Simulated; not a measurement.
# Co2As2Te2, a composed functional: a self-consistent calculation at fixed positions

Program: an electronic-structure code (development build), plane waves with its own PAW datasets. The cell is a known structure type with other elements put in, at an estimated volume. It was generated, and needn't be a real material.

## Input

Lengths are in Å, energies in eV and positions fractional. Keys for the starting density, mixing and convergence are left out.

```yaml
crystal:
  lattice:
    - [0.0, 5.104077, 0.0]
    - [3.474285, 0.0, 0.0]
    - [1.737142, 2.552039, -6.220263]
  atoms:
    - { symbol: Co, position: [0.11847, 0.61847, 0.76306], spin: 3.0 }
    - { symbol: Co, position: [0.88153, 0.38153, 0.23694], spin: -3.0 }
    - { symbol: As, position: [0.25672, 0.0, 0.0] }
    - { symbol: As, position: [0.74328, 0.0, 0.0] }
    - { symbol: Te, position: [0.29073, 0.29073, 0.41854] }
    - { symbol: Te, position: [0.70927, 0.70927, 0.58146] }
kpoints:
  mp_grid: { grid: [2, 3, 2], shift: [0, 0, 0] }
magnetization:
  spin_polarized: true
scf:
  occupations: { method: cold, width: 0.1814 }
hamiltonian:
  pseudopotentials: { kind: paw }
  xc: { preset: r2scan0, exx: 0.08 }
basis:
  ecutwfc: 500
```

## Result

The hybrid ran on the mesh above. Its free energy and density were then corrected to a 4×5×3 mesh, by adding the change that an r2SCAN run showed between the two meshes.

- Free energy: -33977.9795 eV per cell, -5662.9966 eV per atom (its zero depends on the PAW datasets)
- Valence electrons: 96
- k-points at the start of the run: 6
- Spin: collinear
- Total spin moment of the cell: about 0.1 μB

Electrons near each atom are the smooth valence density's integral over a sphere (radii in Å: Co 1.39, As 1.40, Te 1.40). The spheres may overlap, only waves up to 11 Å⁻¹ are summed, and the values aren't ionic charges. The spin moments are the program's own, from other spheres that don't overlap.

| Atom | Electrons | Spin moment, μB |
|---|---|---|
| Co 1 | 16.48 | 1.76 |
| Co 2 | 16.48 | -1.74 |
| As 3 | 14.15 | 0.02 |
| As 4 | 14.15 | 0.02 |
| Te 5 | 14.10 | -0.16 |
| Te 6 | 14.10 | 0.16 |

Long-wave Fourier components of the smooth valence density, as its integral over the cell times exp(-iG·r), in electrons:

| h k l | d, Å | Re | Im |
|---|---|---|---|
| 0 0 1 | 6.220 | 5.36 | 0.00 |
| 1 0 1 | 4.722 | 14.5 | 0.00 |
| 1 0 0 | 4.722 | 14.5 | 0.00 |
| 0 1 0 | 3.346 | -3.22 | 0.00 |
| 0 1 1 | 3.346 | -3.23 | 0.00 |
| 1 0 2 | 3.219 | -3.10 | 0.00 |
| 1 0 -1 | 3.219 | -3.10 | 0.00 |
| 0 0 2 | 3.110 | 5.22 | 0.00 |
| 1 1 1 | 2.872 | -7.38 | 0.00 |
| 1 -1 0 | 2.872 | -7.38 | 0.00 |
| 0 1 2 | 2.663 | 44.5 | 0.00 |
| 0 1 -1 | 2.663 | 44.5 | 0.00 |
| 1 1 0 | 2.607 | -17.0 | 0.00 |
| 1 1 2 | 2.607 | -17.0 | 0.00 |

This state isn't known to be the ground state.
